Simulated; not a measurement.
# Ir3Ti3Ge3, a composed functional: a self-consistent calculation at fixed positions

Program: an electronic-structure code (development build), plane waves with its own PAW datasets. The cell is a known structure type with other elements put in, at an estimated volume. It was generated, and needn't be a real material.

## Input

Lengths are in Å, energies in eV and positions fractional. Keys for the starting density, mixing and convergence are left out.

```yaml
crystal:
  lattice:
    - [6.630668, 0.0, 0.0]
    - [-3.315334, 5.742331, 0.0]
    - [0.0, 0.0, 3.715303]
  atoms:
    - { symbol: Ir, position: [0.2585, 0.0, 0.5] }
    - { symbol: Ir, position: [0.7415, 0.7415, 0.5] }
    - { symbol: Ir, position: [0.0, 0.2585, 0.5] }
    - { symbol: Ti, position: [0.5863, 0.0, 0.0] }
    - { symbol: Ti, position: [0.4137, 0.4137, 0.0] }
    - { symbol: Ti, position: [0.0, 0.5863, 0.0] }
    - { symbol: Ge, position: [0.33333, 0.66667, 0.5] }
    - { symbol: Ge, position: [0.66667, 0.33333, 0.5] }
    - { symbol: Ge, position: [0.0, 0.0, 0.0] }
kpoints:
  mp_grid: { grid: [2, 2, 3], shift: [0, 0, 0] }
magnetization:
  spin_polarized: false
scf:
  occupations: { method: gaussian, width: 0.1476 }
hamiltonian:
  pseudopotentials: { kind: paw }
  xc:
    exchange: pbe
    correlation: pbe
    exx: { coeff: 0.207, omega: 0.202 }
basis:
  ecutwfc: 420
```

## Result

The hybrid ran on the mesh above. Its free energy and density were then corrected to a 3×3×5 mesh, by adding the change that a PBE run showed between the two meshes.

- Free energy: -56201.1413 eV per cell, -6244.5713 eV per atom (its zero depends on the PAW datasets)
- Valence electrons: 129
- k-points at the start of the run: 4
- Spin: not polarised

Electrons near each atom are the smooth valence density's integral over a sphere (radii in Å: Ir 1.40, Ti 1.40, Ge 1.40). The spheres may overlap, only waves up to 11 Å⁻¹ are summed, and the values aren't ionic charges.

| Atom | Electrons |
|---|---|
| Ir 1 | 16.15 |
| Ir 2 | 16.15 |
| Ir 3 | 16.15 |
| Ti 4 | 10.75 |
| Ti 5 | 10.75 |
| Ti 6 | 10.75 |
| Ge 7 | 13.49 |
| Ge 8 | 13.49 |
| Ge 9 | 13.59 |

Long-wave Fourier components of the smooth valence density, as the integral over the cell of the density times exp(-iG·r), in electrons:

| h k l | d, Å | Re | Im |
|---|---|---|---|
| 0 1 0 | 5.742 | 5.70 | 0.00 |
| 1 0 0 | 5.742 | 5.70 | 0.00 |
| 1 -1 0 | 5.742 | 5.70 | 0.00 |
| 0 0 1 | 3.715 | -21.1 | 0.00 |
| 1 1 0 | 3.315 | 8.87 | -8.21 |
| 1 -2 0 | 3.315 | 8.87 | -8.21 |
| 2 -1 0 | 3.315 | 8.87 | 8.21 |
| 0 1 1 | 3.119 | 5.26 | 0.00 |
| 0 1 -1 | 3.119 | 5.26 | 0.00 |
| 1 0 1 | 3.119 | 5.26 | 0.00 |
| 1 0 -1 | 3.119 | 5.26 | 0.00 |
| 1 -1 1 | 3.119 | 5.26 | 0.00 |
| 1 -1 -1 | 3.119 | 5.26 | 0.00 |
| 0 2 0 | 2.871 | 3.89 | 0.00 |

This state isn't known to be the ground state.
